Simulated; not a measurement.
# Ge2O8Cd2Li4, PBE: a self-consistent calculation at fixed positions

Program: an electronic-structure code (development build), plane waves with its own PAW datasets. The cell is a crystal's, with a point defect. It was generated, and needn't be a real material.

## Input

Lengths are in Å, energies in eV and positions fractional. Keys for the starting density, mixing and convergence are left out.

```yaml
crystal:
  lattice:
    - [6.68754, -0.011355, 0.027997]
    - [-0.009354, 5.463942, -0.031142]
    - [0.02163, -0.029207, 5.006923]
  atoms:
    - { symbol: Ge, position: [0.530609, 0.177194, 0.002876] }
    - { symbol: Ge, position: [0.984558, 0.804587, 0.464212] }
    - { symbol: O, position: [0.499442, 0.199609, 0.391845] }
    - { symbol: O, position: [0.929835, 0.809207, 0.882954] }
    - { symbol: O, position: [0.280906, 0.329981, 0.901366] }
    - { symbol: O, position: [0.230645, 0.656373, 0.429935] }
    - { symbol: O, position: [0.696838, 0.341324, 0.925346] }
    - { symbol: O, position: [0.781649, 0.656515, 0.318068] }
    - { symbol: Cd, position: [0.007296, 0.134817, 0.00121] }
    - { symbol: Cd, position: [0.512479, 0.820914, 0.484015] }
    - { symbol: Li, position: [0.307865, 0.336471, 0.523725] }
    - { symbol: Li, position: [0.238217, 0.649516, 0.991186] }
    - { symbol: Li, position: [0.744529, 0.330634, 0.525452] }
    - { symbol: O, position: [0.765492, 0.671526, 0.011237] }
    - { symbol: O, position: [0.014243, 0.163653, 0.446689] }
    - { symbol: Li, position: [0.489995, 0.839828, 0.969233] }
kpoints:
  mp_grid: { grid: [3, 4, 4], shift: [0.0, 0.5, 0.0] }
magnetization:
  spin_polarized: false
scf:
  occupations: { method: fermi_dirac }
  lower_state_search: "off"
hamiltonian:
  pseudopotentials: { kind: paw }
  xc: pbe
basis:
  ecutwfc: 420
```

## Result

- Free energy: -30445.5032 eV per cell, -1902.8440 eV per atom (its zero depends on the PAW datasets)
- Energy extrapolated to zero smearing: -30445.4650 eV per cell
- Valence electrons: 128
- k-points at the start of the run: 24
- Spin: not polarised

Electrons near each atom are the smooth valence density's integral over a sphere (radii in Å: Ge 1.40, O 0.95, Cd 1.40, Li 1.40). The spheres may overlap, only waves up to 11 Å⁻¹ are summed, and the values aren't ionic charges.

| Atom | Electrons |
|---|---|
| Ge 1 | 15.16 |
| Ge 2 | 13.90 |
| O 3 | 5.73 |
| O 4 | 5.76 |
| O 5 | 5.69 |
| O 6 | 5.67 |
| O 7 | 6.02 |
| O 8 | 5.78 |
| Cd 9 | 19.00 |
| Cd 10 | 19.00 |
| Li 11 | 4.69 |
| Li 12 | 3.23 |
| Li 13 | 3.43 |
| O 14 | 5.67 |
| O 15 | 5.58 |
| Li 16 | 3.80 |

Long-wave Fourier components of the smooth valence density, as the integral over the cell of the density times exp(-iG·r), in electrons:

| h k l | d, Å | Re | Im |
|---|---|---|---|
| 1 0 0 | 6.687 | 1.07 | 8.70 |
| 0 1 0 | 5.464 | 18.1 | 2.05 |
| 0 0 1 | 5.006 | 2.27 | -6.77 |
| 1 -1 0 | 4.238 | 10.6 | -1.20 |
| 1 1 0 | 4.224 | -1.35 | 2.64 |
| 1 0 1 | 4.024 | 10.7 | 7.19 |
| 1 0 -1 | 3.992 | 6.16 | 5.80 |
| 0 1 -1 | 3.712 | -4.65 | -33.5 |
| 0 1 1 | 3.670 | 7.58 | -35.8 |
| 2 0 0 | 3.344 | 35.1 | -1.24 |
| 1 -1 1 | 3.258 | 7.88 | -5.05 |
| 1 1 -1 | 3.234 | 7.40 | -0.79 |
| 1 1 1 | 3.223 | 3.14 | 4.71 |
| 1 -1 -1 | 3.212 | 11.5 | -7.90 |

This state isn't known to be the ground state.
